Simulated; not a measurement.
# O6Cr2, PBE: a self-consistent calculation at fixed positions

Program: an electronic-structure code (development build), plane waves with its own PAW datasets. The cell is strained, with displaced atoms. It was generated, and needn't be a real material.

## Input

Lengths are in Å, energies in eV and positions fractional. Keys for the starting density, mixing and convergence are left out.

```yaml
crystal:
  lattice:
    - [2.45369796, 4.37622355, -0.01324846]
    - [2.40392336, -4.34836676, 0.02830993]
    - [-0.01806181, 0.02789177, -5.93511379]
  atoms:
    - { symbol: O, position: [0.14282669, 0.47188754, 0.74610714] }
    - { symbol: O, position: [0.46796003, 0.14726435, 0.25443529] }
    - { symbol: Cr, position: [0.9057042, 0.10703106, 0.74612983] }
    - { symbol: Cr, position: [0.1095357, 0.91863736, 0.25816792] }
    - { symbol: O, position: [0.8890748, 0.88357469, 0.98302446] }
    - { symbol: O, position: [0.8936604, 0.88301619, 0.50140942] }
    - { symbol: O, position: [0.67732637, 0.2265907, 0.74734613] }
    - { symbol: O, position: [0.19266486, 0.64845791, 0.26282652] }
kpoints:
  mp_grid: { grid: [4, 4, 3], shift: [0.0, 0.5, 0.5] }
magnetization:
  spin_polarized: false
scf:
  occupations: { method: cold, width: 0.217 }
  lower_state_search: "off"
hamiltonian:
  pseudopotentials: { kind: paw }
  xc: pbe
basis:
  ecutwfc: 420
```

## Result

- Free energy: -10155.1527 eV per cell, -1269.3941 eV per atom (its zero depends on the PAW datasets)
- Energy extrapolated to zero smearing: -10155.1527 eV per cell
- Valence electrons: 64
- k-points at the start of the run: 24
- Spin: not polarised

Electrons near each atom are the smooth valence density's integral over a sphere (radii in Å: O 0.95, Cr 1.40). The spheres may overlap, only waves up to 11 Å⁻¹ are summed, and the values aren't ionic charges.

| Atom | Electrons |
|---|---|
| O 1 | 5.69 |
| O 2 | 5.71 |
| Cr 3 | 16.65 |
| Cr 4 | 16.25 |
| O 5 | 5.63 |
| O 6 | 5.71 |
| O 7 | 5.72 |
| O 8 | 5.61 |

Long-wave Fourier components of the smooth valence density, as its integral over the cell times exp(-iG·r), in electrons:

| h k l | d, Å | Re | Im |
|---|---|---|---|
| 0 0 1 | 5.935 | -1.76 | 0.71 |
| 1 -1 0 | 4.362 | 3.05 | -0.58 |
| 1 0 0 | 4.265 | 23.2 | 0.46 |
| 0 1 0 | 4.223 | 21.3 | -0.45 |
| 1 -1 1 | 3.531 | -24.4 | 0.13 |
| 1 -1 -1 | 3.499 | 24.8 | 0.59 |
| 1 0 -1 | 3.465 | 17.4 | -4.20 |
| 1 0 1 | 3.462 | -18.9 | 5.58 |
| 0 1 -1 | 3.457 | -16.6 | 4.27 |
| 0 1 1 | 3.425 | 15.8 | -4.70 |
| 0 0 2 | 2.967 | -26.8 | 1.98 |
| 2 -1 0 | 2.508 | 5.98 | 12.8 |
| 1 -2 0 | 2.482 | 7.77 | -14.2 |
| 1 -1 2 | 2.464 | 14.3 | 0.13 |

This state isn't known to be the ground state.
